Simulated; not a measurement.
# ScB4, a composed functional: a self-consistent calculation at fixed positions

Program: an electronic-structure code (development build), plane waves with its own PAW datasets. The cell is a crystal's, with a point defect. It was generated, and needn't be a real material.

## Input

Lengths are in Å, energies in eV and positions fractional. Keys for the starting density, mixing and convergence are left out.

```yaml
crystal:
  lattice:
    - [1.5662, 2.759563, -3.580112]
    - [-1.685153, 2.799917, -0.021951]
    - [1.612237, 2.729495, 3.577407]
  atoms:
    - { symbol: Sc, position: [0.994331, 0.006548, 0.009661] }
    - { symbol: B, position: [0.411938, 0.322975, 0.923092] }
    - { symbol: B, position: [0.918108, 0.33803, 0.421542] }
    - { symbol: B, position: [0.067108, 0.675683, 0.57863] }
    - { symbol: B, position: [0.588552, 0.681253, 0.067351] }
kpoints:
  mp_grid: { grid: [4, 6, 4], shift: [0.5, 0.5, 0.0] }
magnetization:
  spin_polarized: false
scf:
  occupations: { method: cold, width: 0.0207 }
  lower_state_search: "off"
hamiltonian:
  pseudopotentials: { kind: paw }
  xc:
    exchange: { pbe: { weight: 1.0, kappa: 0.975, mu: 0.1444 } }
    correlation: { pbe: { weight: 1.0, beta: 0.0306 } }
basis:
  ecutwfc: 420
```

## Result

- Free energy: -2738.7853 eV per cell, -547.7571 eV per atom (its zero depends on the PAW datasets)
- Energy extrapolated to zero smearing: -2738.7852 eV per cell
- Valence electrons: 23
- k-points at the start of the run: 48
- Spin: not polarised

Electrons near each atom are the smooth valence density's integral over a sphere (radii in Å: Sc 1.40, B 1.15). The spheres may overlap, only waves up to 11 Å⁻¹ are summed, and the values aren't ionic charges.

| Atom | Electrons |
|---|---|
| Sc 1 | 9.66 |
| B 2 | 2.79 |
| B 3 | 2.83 |
| B 4 | 2.82 |
| B 5 | 2.82 |

Long-wave Fourier components of the smooth valence density, as its integral over the cell times exp(-iG·r), in electrons:

| h k l | d, Å | Re | Im |
|---|---|---|---|
| 0 0 1 | 4.402 | 8.18 | -0.38 |
| 1 0 0 | 4.374 | 8.25 | 0.48 |
| 1 0 -1 | 3.579 | 0.24 | 0.66 |
| 1 1 0 | 2.986 | 5.80 | -0.04 |
| 0 1 1 | 2.956 | 6.24 | -0.64 |
| 0 1 0 | 2.861 | 3.83 | -0.17 |
| 1 0 1 | 2.777 | 3.28 | -0.23 |
| 1 1 1 | 2.771 | 3.70 | -0.43 |
| 1 1 -1 | 2.251 | 5.94 | 0.24 |
| 1 -1 -1 | 2.218 | 5.96 | 0.67 |
| 0 0 2 | 2.201 | 6.27 | -0.50 |
| 2 1 0 | 2.200 | 5.95 | 0.15 |
| 1 0 -2 | 2.197 | 4.20 | 0.83 |
| 2 0 0 | 2.187 | 6.05 | 0.40 |

This state isn't known to be the ground state.
